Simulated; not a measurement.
# Cs2H6B6, a composed functional: a self-consistent calculation at fixed positions

Program: an electronic-structure code (development build), plane waves with its own PAW datasets. The cell is strained, with displaced atoms. It was generated, and needn't be a real material.

## Input

Lengths are in Å, energies in eV and positions fractional. Keys for the starting density, mixing and convergence are left out.

```yaml
crystal:
  lattice:
    - [-0.108158, 4.836205, 5.015294]
    - [4.562809, 0.141444, 4.765692]
    - [4.817292, 4.841086, -0.113039]
  atoms:
    - { symbol: Cs, position: [0.261581, 0.241381, 0.240743] }
    - { symbol: Cs, position: [0.7396, 0.745877, 0.756665] }
    - { symbol: H, position: [0.751364, 0.245672, 0.247765] }
    - { symbol: H, position: [0.255238, 0.75093, 0.247384] }
    - { symbol: H, position: [0.236451, 0.755971, 0.753114] }
    - { symbol: H, position: [0.765456, 0.228742, 0.756361] }
    - { symbol: H, position: [0.239252, 0.244387, 0.760442] }
    - { symbol: H, position: [0.761518, 0.777751, 0.235472] }
    - { symbol: B, position: [0.885523, 0.117937, 0.143156] }
    - { symbol: B, position: [0.135325, 0.857414, 0.135725] }
    - { symbol: B, position: [0.117393, 0.872425, 0.888698] }
    - { symbol: B, position: [0.866464, 0.128175, 0.882207] }
    - { symbol: B, position: [0.123958, 0.132784, 0.868716] }
    - { symbol: B, position: [0.876022, 0.862585, 0.124655] }
kpoints:
  mp_grid: { grid: [3, 4, 3], shift: [0.0, 0.5, 0.5] }
magnetization:
  spin_polarized: false
scf:
  occupations: { method: fermi_dirac }
  lower_state_search: "off"
hamiltonian:
  pseudopotentials: { kind: paw }
  xc: { exchange: { rpw86: 0.18, slater: 0.82 }, correlation: vwn5 }
basis:
  ecutwfc: 420
```

## Result

- Free energy: -12123.3117 eV per cell, -865.9508 eV per atom (its zero depends on the PAW datasets)
- Energy extrapolated to zero smearing: -12123.3117 eV per cell
- Valence electrons: 42
- k-points at the start of the run: 18
- Spin: not polarised

Electrons near each atom are the smooth valence density's integral over a sphere (radii in Å: Cs 1.40, H 0.66, B 1.15). The spheres may overlap, only waves up to 11 Å⁻¹ are summed, and the values aren't ionic charges.

| Atom | Electrons |
|---|---|
| Cs 1 | 6.67 |
| Cs 2 | 6.67 |
| H 3 | 0.84 |
| H 4 | 0.84 |
| H 5 | 0.77 |
| H 6 | 0.86 |
| H 7 | 0.83 |
| H 8 | 0.94 |
| B 9 | 3.56 |
| B 10 | 3.61 |
| B 11 | 3.75 |
| B 12 | 3.68 |
| B 13 | 3.54 |
| B 14 | 3.73 |

Long-wave Fourier components of the smooth valence density, as its integral over the cell times exp(-iG·r), in electrons:

| h k l | d, Å | Re | Im |
|---|---|---|---|
| 0 0 1 | 5.703 | 11.2 | -0.46 |
| 1 0 0 | 5.688 | 9.95 | -0.04 |
| 1 1 1 | 5.530 | 10.3 | -0.19 |
| 0 1 0 | 5.314 | 10.3 | 0.30 |
| 1 1 0 | 4.935 | -0.60 | 0.05 |
| 1 0 1 | 4.765 | -0.67 | -0.21 |
| 0 1 1 | 4.732 | -0.34 | -0.42 |
| 1 0 -1 | 3.552 | 10.0 | 0.00 |
| 2 1 1 | 3.480 | 9.28 | 0.34 |
| 1 1 2 | 3.413 | 9.06 | 0.61 |
| 0 1 -1 | 3.378 | 8.69 | 0.67 |
| 1 -1 0 | 3.305 | 8.66 | -0.11 |
| 1 2 1 | 3.294 | 8.36 | 0.93 |
| 2 1 0 | 3.035 | 2.45 | 0.09 |

This state isn't known to be the ground state.
